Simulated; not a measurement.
# Pr4Hg4, PBE: a self-consistent calculation at fixed positions

Program: an electronic-structure code (development build), plane waves with its own PAW datasets. The cell is strained, with displaced atoms. It was generated, and needn't be a real material.

## Input

Lengths are in Å, energies in eV and positions fractional. Keys for the starting density, mixing and convergence are left out.

```yaml
crystal:
  lattice:
    - [3.682797, 0.009801, -3.652972]
    - [-0.006553, 7.302417, -0.026154]
    - [3.73892, -0.016354, 3.709096]
  atoms:
    - { symbol: Pr, position: [0.950014, 0.277531, 0.444819] }
    - { symbol: Pr, position: [0.960913, 0.751443, 0.543158] }
    - { symbol: Pr, position: [0.389911, 0.231733, 0.003859] }
    - { symbol: Pr, position: [0.483, 0.759438, 0.043435] }
    - { symbol: Hg, position: [0.007878, 0.006184, 0.039335] }
    - { symbol: Hg, position: [0.006384, 0.509759, 0.016026] }
    - { symbol: Hg, position: [0.550377, 0.046422, 0.487519] }
    - { symbol: Hg, position: [0.520769, 0.46934, 0.45488] }
kpoints:
  mp_grid: { grid: [4, 3, 4], shift: [0.0, 0.0, 0.0] }
magnetization:
  spin_polarized: false
scf:
  occupations: { method: fermi_dirac }
  lower_state_search: "off"
hamiltonian:
  pseudopotentials: { kind: paw }
  xc: pbe
basis:
  ecutwfc: 420
```

## Result

- Free energy: -82989.8480 eV per cell, -10373.7310 eV per atom (its zero depends on the PAW datasets)
- Energy extrapolated to zero smearing: -82988.9827 eV per cell
- Valence electrons: 132
- k-points at the start of the run: 26
- Spin: not polarised

Electrons near each atom are the smooth valence density's integral over a sphere (radii in Å: Pr 1.40, Hg 1.40). The spheres may overlap, only waves up to 11 Å⁻¹ are summed, and the values aren't ionic charges.

| Atom | Electrons |
|---|---|
| Pr 1 | 10.72 |
| Pr 2 | 10.48 |
| Pr 3 | 10.67 |
| Pr 4 | 10.49 |
| Hg 5 | 18.88 |
| Hg 6 | 18.82 |
| Hg 7 | 18.83 |
| Hg 8 | 18.85 |

Long-wave Fourier components of the smooth valence density, as its integral over the cell times exp(-iG·r), in electrons:

| h k l | d, Å | Re | Im |
|---|---|---|---|
| 0 1 0 | 7.302 | -0.30 | -8.20 |
| 0 0 1 | 5.266 | 0.70 | -15.5 |
| 1 0 0 | 5.187 | 2.45 | 4.12 |
| 0 1 -1 | 4.284 | 6.39 | 5.93 |
| 0 1 1 | 4.259 | -2.12 | 8.37 |
| 1 1 0 | 4.236 | -3.56 | 7.36 |
| 1 -1 0 | 4.221 | 0.53 | -4.53 |
| 1 0 1 | 3.711 | 31.1 | -15.2 |
| 1 0 -1 | 3.681 | 29.8 | -18.5 |
| 0 2 0 | 3.651 | 26.2 | -3.65 |
| 1 -1 1 | 3.310 | 8.45 | 1.85 |
| 1 1 1 | 3.306 | -10.7 | -15.5 |
| 1 1 -1 | 3.296 | -1.20 | -4.52 |
| 1 -1 -1 | 3.277 | 0.67 | 7.45 |

This state isn't known to be the ground state.
